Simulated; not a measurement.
# Ir4Ce4Sn4, r2SCAN: a self-consistent calculation at fixed positions

Program: an electronic-structure code (development build), plane waves with its own PAW datasets. The cell is a known structure type with other elements put in, at an estimated volume. It was generated, and needn't be a real material.

## Input

Lengths are in Å, energies in eV and positions fractional. Keys for the starting density, mixing and convergence are left out.

```yaml
crystal:
  lattice:
    - [7.767943, 0.0, 0.0]
    - [0.0, 4.741512, 0.0]
    - [0.0, 0.0, 7.80718]
  atoms:
    - { symbol: Ir, position: [0.8139, 0.25, 0.6097] }
    - { symbol: Ir, position: [0.6861, 0.75, 0.1097] }
    - { symbol: Ir, position: [0.3139, 0.25, 0.8903] }
    - { symbol: Ir, position: [0.1861, 0.75, 0.3903] }
    - { symbol: Ce, position: [0.0115, 0.25, 0.1922] }
    - { symbol: Ce, position: [0.4885, 0.75, 0.6922] }
    - { symbol: Ce, position: [0.5115, 0.25, 0.3078] }
    - { symbol: Ce, position: [0.9885, 0.75, 0.8078] }
    - { symbol: Sn, position: [0.1959, 0.25, 0.5691] }
    - { symbol: Sn, position: [0.3041, 0.75, 0.0691] }
    - { symbol: Sn, position: [0.6959, 0.25, 0.9309] }
    - { symbol: Sn, position: [0.8041, 0.75, 0.4309] }
kpoints:
  mp_grid: { grid: [3, 4, 3], shift: [0.0, 0.5, 0.5] }
magnetization:
  spin_polarized: false
scf:
  occupations: { method: fermi_dirac, width: 0.1377 }
  lower_state_search: standard
hamiltonian:
  pseudopotentials: { kind: paw }
  xc: r2scan
basis:
  ecutwfc: 500
```

## Result

- Free energy: -98317.0194 eV per cell, -8193.0850 eV per atom (its zero depends on the PAW datasets)
- Energy extrapolated to zero smearing: -98316.3129 eV per cell
- Valence electrons: 172
- k-points at the start of the run: 8
- Spin: not polarised

Electrons near each atom are the smooth valence density's integral over a sphere (radii in Å: Ir 1.40, Ce 1.40, Sn 1.40). The spheres may overlap, only waves up to 11 Å⁻¹ are summed, and the values aren't ionic charges.

| Atom | Electrons |
|---|---|
| Ir 1 | 15.93 |
| Ir 2 | 15.93 |
| Ir 3 | 15.93 |
| Ir 4 | 15.93 |
| Ce 5 | 9.26 |
| Ce 6 | 9.26 |
| Ce 7 | 9.26 |
| Ce 8 | 9.26 |
| Sn 9 | 12.43 |
| Sn 10 | 12.43 |
| Sn 11 | 12.43 |
| Sn 12 | 12.43 |

Long-wave Fourier components of the smooth valence density, as the integral over the cell of the density times exp(-iG·r), in electrons:

| h k l | d, Å | Re | Im |
|---|---|---|---|
| 1 0 1 | 5.507 | -19.3 | 0.00 |
| 1 0 -1 | 5.507 | -19.3 | 0.00 |
| 0 1 1 | 4.053 | 23.9 | 0.00 |
| 0 1 -1 | 4.053 | -23.9 | 0.00 |
| 0 0 2 | 3.904 | 15.4 | 0.00 |
| 2 0 0 | 3.884 | -39.6 | 0.00 |
| 1 1 1 | 3.593 | -1.68 | 0.00 |
| 1 1 -1 | 3.593 | -1.68 | 0.00 |
| 1 -1 1 | 3.593 | 1.68 | 0.00 |
| 1 -1 -1 | 3.593 | 1.68 | 0.00 |
| 1 0 2 | 3.488 | 13.8 | 0.00 |
| 1 0 -2 | 3.488 | -13.8 | 0.00 |
| 2 0 1 | 3.477 | -14.3 | 0.00 |
| 2 0 -1 | 3.477 | 14.3 | 0.00 |

This state isn't known to be the ground state. Spin polarisation was switched off, and a magnetic state may lie much lower.
